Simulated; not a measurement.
# PrCuGa3, PBE: a self-consistent calculation at fixed positions

Program: an electronic-structure code (development build), plane waves with its own PAW datasets. The cell is strained, with displaced atoms. It was generated, and needn't be a real material.

## Input

Lengths are in Å, energies in eV and positions fractional. Keys for the starting density, mixing and convergence are left out.

```yaml
crystal:
  lattice:
    - [0.003828, 4.234003, -0.002747]
    - [4.235112, 0.003828, 0.002398]
    - [2.116483, 2.122339, -5.275197]
  atoms:
    - { symbol: Pr, position: [0.167892, 0.143214, 0.687324] }
    - { symbol: Cu, position: [0.536082, 0.509795, 0.940921] }
    - { symbol: Ga, position: [0.869562, 0.400572, 0.249257] }
    - { symbol: Ga, position: [0.442298, 0.910759, 0.175433] }
    - { symbol: Ga, position: [0.689087, 0.771475, 0.569685] }
kpoints:
  mp_grid: { grid: [5, 5, 4], shift: [0.5, 0.5, 0.0] }
magnetization:
  spin_polarized: false
scf:
  occupations: { method: fermi_dirac }
  lower_state_search: "off"
hamiltonian:
  pseudopotentials: { kind: paw }
  xc: pbe
basis:
  ecutwfc: 420
```

## Result

- Free energy: -24909.4652 eV per cell, -4981.8930 eV per atom (its zero depends on the PAW datasets)
- Energy extrapolated to zero smearing: -24909.2318 eV per cell
- Valence electrons: 71
- k-points at the start of the run: 51
- Spin: not polarised

Electrons near each atom are the smooth valence density's integral over a sphere (radii in Å: Pr 1.40, Cu 1.40, Ga 1.40). The spheres may overlap, only waves up to 11 Å⁻¹ are summed, and the values aren't ionic charges.

| Atom | Electrons |
|---|---|
| Pr 1 | 10.44 |
| Cu 2 | 19.06 |
| Ga 3 | 12.05 |
| Ga 4 | 12.04 |
| Ga 5 | 12.65 |

Long-wave Fourier components of the smooth valence density, as its integral over the cell times exp(-iG·r), in electrons:

| h k l | d, Å | Re | Im |
|---|---|---|---|
| 0 0 1 | 5.275 | 7.31 | -1.49 |
| 0 1 0 | 3.932 | -9.59 | 4.70 |
| 1 0 1 | 3.931 | -11.9 | -6.66 |
| 0 1 1 | 3.929 | -14.5 | -3.88 |
| 1 0 0 | 3.928 | -18.4 | 10.4 |
| 1 1 1 | 2.997 | 11.0 | 2.28 |
| 1 -1 0 | 2.992 | 9.81 | 1.27 |
| 0 1 -1 | 2.707 | -10.4 | -2.08 |
| 1 0 2 | 2.707 | -16.1 | 3.88 |
| 0 1 2 | 2.704 | -1.89 | -7.17 |
| 1 0 -1 | 2.704 | -17.0 | -1.19 |
| 0 0 2 | 2.638 | -1.14 | -7.30 |
| 1 1 2 | 2.606 | 2.25 | 31.2 |
| 1 1 0 | 2.606 | -2.87 | -24.9 |

This state isn't known to be the ground state.
